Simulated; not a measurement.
# CuF6RhRb2, PBE +U: a self-consistent calculation at fixed positions

Program: an electronic-structure code (development build), plane waves with its own PAW datasets. The cell is a known structure type with other elements put in, at an estimated volume. It was generated, and needn't be a real material.

## Input

Lengths are in Å, energies in eV and positions fractional. Keys for the starting density, mixing and convergence are left out.

```yaml
crystal:
  lattice:
    - [0.0, 4.224855, 4.224855]
    - [4.224855, 0.0, 4.224855]
    - [4.224855, 4.224855, 0.0]
  symmetry: { detect: false, time_reversal: true }
  atoms:
    - { symbol: Cu, position: [0.5, 0.5, 0.5], spin: 1.0 }
    - { symbol: F, position: [0.776, 0.224, 0.224] }
    - { symbol: F, position: [0.224, 0.776, 0.224] }
    - { symbol: F, position: [0.224, 0.776, 0.776] }
    - { symbol: F, position: [0.776, 0.224, 0.776] }
    - { symbol: F, position: [0.224, 0.224, 0.776] }
    - { symbol: F, position: [0.776, 0.776, 0.224] }
    - { symbol: Rh, position: [0.0, 0.0, 0.0], spin: -1.0 }
    - { symbol: Rb, position: [0.25, 0.25, 0.25] }
    - { symbol: Rb, position: [0.75, 0.75, 0.75] }
kpoints:
  mp_grid: { grid: [4, 4, 4], shift: [0.0, 0.0, 0.0] }
magnetization:
  spin_polarized: true
scf:
  occupations: { method: methfessel_paxton, width: 0.0403 }
  lower_state_search: "off"
hamiltonian:
  pseudopotentials: { kind: paw }
  xc: pbe
  hubbard:
    projectors: all-electron-ortho-atomic
    sites: [{ l: d, u_eff: 3.53, site: 0 }, { l: d, u_eff: 2.13, site: 7 }]
    double_counting: amf
total_charge: -2
basis:
  ecutwfc: 420
```

## Result

- Free energy: -24396.5474 eV per cell, -2439.6547 eV per atom (its zero depends on the PAW datasets)
- Energy extrapolated to zero smearing: -24396.5474 eV per cell
- Valence electrons: 98
- k-points at the start of the run: 36
- Spin: collinear, with every site's spin moment under 0.01 μB

Electrons near each atom are the smooth valence density's integral over a sphere (radii in Å: Cu 1.40, F 0.96, Rh 1.40, Rb 1.40). The spheres may overlap, only waves up to 11 Å⁻¹ are summed, and the values aren't ionic charges.

| Atom | Electrons |
|---|---|
| Cu 1 | 18.45 |
| F 2 | 6.79 |
| F 3 | 6.79 |
| F 4 | 6.79 |
| F 5 | 6.79 |
| F 6 | 6.79 |
| F 7 | 6.79 |
| Rh 8 | 17.83 |
| Rb 9 | 7.55 |
| Rb 10 | 7.55 |

Long-wave Fourier components of the smooth valence density, as its integral over the cell times exp(-iG·r), in electrons:

| h k l | d, Å | Re | Im |
|---|---|---|---|
| 0 0 1 | 4.878 | 3.06 | 0.00 |
| 0 1 0 | 4.878 | 3.06 | 0.00 |
| 1 0 0 | 4.878 | 3.06 | 0.00 |
| 1 1 1 | 4.878 | 3.06 | 0.00 |
| 0 1 1 | 4.225 | 31.3 | 0.00 |
| 1 0 1 | 4.225 | 31.3 | 0.00 |
| 1 1 0 | 4.225 | 31.3 | 0.00 |
| 1 2 1 | 2.987 | 23.7 | 0.00 |
| 2 1 1 | 2.987 | 23.7 | 0.00 |
| 0 1 -1 | 2.987 | 23.7 | 0.00 |
| 1 0 -1 | 2.987 | 23.7 | 0.00 |
| 1 1 2 | 2.987 | 23.7 | 0.00 |
| 1 -1 0 | 2.987 | 23.7 | 0.00 |
| 0 1 2 | 2.548 | -5.73 | 0.00 |

This state isn't known to be the ground state.
